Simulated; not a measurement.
# Cs2Gd2Hg2Se6, a composed functional: a self-consistent calculation at fixed positions

Program: an electronic-structure code (development build), plane waves with its own PAW datasets. The cell is strained, with displaced atoms. It was generated, and needn't be a real material.

## Input

Lengths are in Å, energies in eV and positions fractional. Keys for the starting density, mixing and convergence are left out.

```yaml
crystal:
  lattice:
    - [4.275109, 0.001241, -0.001112]
    - [2.135251, -7.939342, 0.001159]
    - [0.00289, 0.002402, -11.114942]
  atoms:
    - { symbol: Cs, position: [0.723908, 0.506538, 0.742627] }
    - { symbol: Cs, position: [0.236197, 0.489407, 0.246827] }
    - { symbol: Gd, position: [0.02558, 0.999207, 0.007205] }
    - { symbol: Gd, position: [0.002175, 0.004944, 0.503117] }
    - { symbol: Hg, position: [0.45578, 0.086052, 0.753437] }
    - { symbol: Hg, position: [0.542771, 0.908563, 0.244096] }
    - { symbol: Se, position: [0.35375, 0.239939, 0.957626] }
    - { symbol: Se, position: [0.618179, 0.762941, 0.454828] }
    - { symbol: Se, position: [0.60937, 0.75085, 0.062798] }
    - { symbol: Se, position: [0.34722, 0.251097, 0.547348] }
    - { symbol: Se, position: [0.050641, 0.881976, 0.740287] }
    - { symbol: Se, position: [0.935204, 0.120776, 0.248664] }
kpoints:
  mp_grid: { grid: [4, 3, 2], shift: [0.0, 0.0, 0.5] }
magnetization:
  spin_polarized: false
scf:
  occupations: { method: fermi_dirac, width: 0.0225 }
  lower_state_search: "off"
hamiltonian:
  pseudopotentials: { kind: paw }
  xc: { exchange: { slater: 0.86, rpw86: 0.14 }, correlation: pbe }
basis:
  ecutwfc: 420
```

## Result

- Free energy: -88353.1384 eV per cell, -7362.7615 eV per atom (its zero depends on the PAW datasets)
- Energy extrapolated to zero smearing: -88353.0106 eV per cell
- Valence electrons: 190
- k-points at the start of the run: 12
- Spin: not polarised

Electrons near each atom are the smooth valence density's integral over a sphere (radii in Å: Cs 1.40, Gd 1.40, Hg 1.40, Se 1.40). The spheres may overlap, only waves up to 11 Å⁻¹ are summed, and the values aren't ionic charges.

| Atom | Electrons |
|---|---|
| Cs 1 | 6.67 |
| Cs 2 | 6.67 |
| Gd 3 | 15.81 |
| Gd 4 | 15.79 |
| Hg 5 | 18.65 |
| Hg 6 | 18.74 |
| Se 7 | 14.99 |
| Se 8 | 14.97 |
| Se 9 | 15.11 |
| Se 10 | 14.96 |
| Se 11 | 15.01 |
| Se 12 | 14.99 |

Long-wave Fourier components of the smooth valence density, as its integral over the cell times exp(-iG·r), in electrons:

| h k l | d, Å | Re | Im |
|---|---|---|---|
| 0 0 1 | 11.115 | -0.37 | -2.15 |
| 0 1 0 | 7.940 | 73.3 | -0.31 |
| 0 1 -1 | 6.462 | -15.7 | -0.52 |
| 0 1 1 | 6.460 | 16.5 | -0.66 |
| 0 0 2 | 5.558 | 0.76 | -8.46 |
| 0 1 -2 | 4.554 | -10.5 | -0.50 |
| 0 1 2 | 4.552 | -3.42 | -4.18 |
| 1 0 0 | 4.129 | -14.5 | -5.33 |
| 1 1 0 | 4.128 | -18.7 | -6.49 |
| 0 2 0 | 3.970 | -0.86 | 0.73 |
| 1 0 1 | 3.871 | 16.8 | -1.23 |
| 1 1 1 | 3.870 | -19.5 | -2.24 |
| 1 0 -1 | 3.870 | -21.1 | -3.55 |
| 1 1 -1 | 3.869 | 18.5 | -2.77 |

This state isn't known to be the ground state.
